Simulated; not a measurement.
# CoSc, r2SCAN: a self-consistent calculation at fixed positions

Program: an electronic-structure code (development build), plane waves with its own PAW datasets. The cell matches entry 1523971 of the Crystallography Open Database, at 0.971 times its volume per atom.

## Input

Lengths are in Å, energies in eV and positions fractional. Keys for the starting density, mixing and convergence are left out.

```yaml
crystal:
  lattice:
    - [3.11440101, 0.0, 0.0]
    - [0.0, 3.11440101, 0.0]
    - [0.0, 0.0, 3.11440101]
  atoms:
    - { symbol: Co, position: [0.0, 0.0, 0.0] }
    - { symbol: Sc, position: [0.5, 0.5, 0.5] }
kpoints:
  mp_grid: { grid: [6, 6, 6], shift: [0.5, 0.5, 0.5] }
magnetization:
  spin_polarized: false
scf:
  occupations: { method: fermi_dirac }
  lower_state_search: "off"
hamiltonian:
  pseudopotentials: { kind: paw }
  xc: r2scan
basis:
  ecutwfc: 500
```

## Result

- Free energy: -7272.6637 eV per cell, -3636.3319 eV per atom (its zero depends on the PAW datasets)
- Energy extrapolated to zero smearing: -7272.6586 eV per cell
- Valence electrons: 28
- k-points at the start of the run: 10
- Spin: not polarised

Electrons near each atom are the smooth valence density's integral over a sphere (radii in Å: Co 1.39, Sc 1.40). The spheres may overlap, only waves up to 11 Å⁻¹ are summed, and the values aren't ionic charges.

| Atom | Electrons |
|---|---|
| Co 1 | 16.75 |
| Sc 2 | 9.66 |

Long-wave Fourier components of the smooth valence density, as its integral over the cell times exp(-iG·r), in electrons:

| h k l | d, Å | Re | Im |
|---|---|---|---|
| 0 0 1 | 3.114 | 6.37 | 0.00 |
| 0 1 0 | 3.114 | 6.37 | 0.00 |
| 1 0 0 | 3.114 | 6.37 | 0.00 |
| 0 1 1 | 2.202 | 14.9 | 0.00 |
| 0 1 -1 | 2.202 | 14.9 | 0.00 |
| 1 0 1 | 2.202 | 14.9 | 0.00 |
| 1 0 -1 | 2.202 | 14.9 | 0.00 |
| 1 1 0 | 2.202 | 14.9 | 0.00 |
| 1 -1 0 | 2.202 | 14.9 | 0.00 |
| 1 1 1 | 1.798 | 5.14 | 0.00 |
| 1 1 -1 | 1.798 | 5.14 | 0.00 |
| 1 -1 1 | 1.798 | 5.14 | 0.00 |
| 1 -1 -1 | 1.798 | 5.14 | 0.00 |
| 0 0 2 | 1.557 | 10.0 | 0.00 |

This state isn't known to be the ground state.
